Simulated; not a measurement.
# Cl3SnCs, LDA with spin-orbit coupling: a self-consistent calculation at fixed positions

Program: an electronic-structure code (development build), plane waves with its own PAW datasets. The cell is a known structure type with other elements put in, at an estimated volume. It was generated, and needn't be a real material.

## Input

Lengths are in Å, energies in eV and positions fractional. Keys for the starting density, mixing and convergence are left out.

```yaml
crystal:
  lattice:
    - [5.598573, 0.0, 0.0]
    - [0.0, 5.598573, 0.0]
    - [0.0, 0.0, 5.598573]
  atoms:
    - { symbol: Cl, position: [0.0, 0.5, 0.5] }
    - { symbol: Cl, position: [0.5, 0.0, 0.5] }
    - { symbol: Cl, position: [0.5, 0.5, 0.0] }
    - { symbol: Sn, position: [0.5, 0.5, 0.5] }
    - { symbol: Cs, position: [0.0, 0.0, 0.0] }
kpoints:
  mp_grid: { grid: [3, 3, 3], shift: [0.0, 0.0, 0.0] }
magnetization:
  noncollinear: true
  spin_orbit: true
scf:
  occupations: { method: methfessel_paxton, width: 0.2017 }
hamiltonian:
  pseudopotentials: { kind: paw_fr }
  xc: lda
basis:
  ecutwfc: 420
```

## Result

- Free energy: -14529.8773 eV per cell, -2905.9755 eV per atom (its zero depends on the PAW datasets)
- Energy extrapolated to zero smearing: -14529.8773 eV per cell
- Valence electrons: 44
- k-points at the start of the run: 4
- Spin: spinor wavefunctions, with every site's spin moment under 0.01 μB

Electrons near each atom are the smooth valence density's integral over a sphere (radii in Å: Cl 1.28, Sn 1.40, Cs 1.40). The spheres may overlap, only waves up to 11 Å⁻¹ are summed, and the values aren't ionic charges.

| Atom | Electrons |
|---|---|
| Cl 1 | 6.14 |
| Cl 2 | 6.14 |
| Cl 3 | 6.14 |
| Sn 4 | 12.00 |
| Cs 5 | 6.65 |

Long-wave Fourier components of the smooth valence density, as its integral over the cell times exp(-iG·r), in electrons:

| h k l | d, Å | Re | Im |
|---|---|---|---|
| 0 0 1 | 5.599 | -11.0 | 0.00 |
| 0 1 0 | 5.599 | -11.0 | 0.00 |
| 1 0 0 | 5.599 | -11.0 | 0.00 |
| 0 1 1 | 3.959 | 9.59 | 0.00 |
| 0 1 -1 | 3.959 | 9.59 | 0.00 |
| 1 0 1 | 3.959 | 9.59 | 0.00 |
| 1 0 -1 | 3.959 | 9.59 | 0.00 |
| 1 1 0 | 3.959 | 9.59 | 0.00 |
| 1 -1 0 | 3.959 | 9.59 | 0.00 |
| 1 1 1 | 3.232 | 6.46 | 0.00 |
| 1 1 -1 | 3.232 | 6.46 | 0.00 |
| 1 -1 1 | 3.232 | 6.46 | 0.00 |
| 1 -1 -1 | 3.232 | 6.46 | 0.00 |
| 0 0 2 | 2.799 | 19.6 | 0.00 |

This state isn't known to be the ground state.
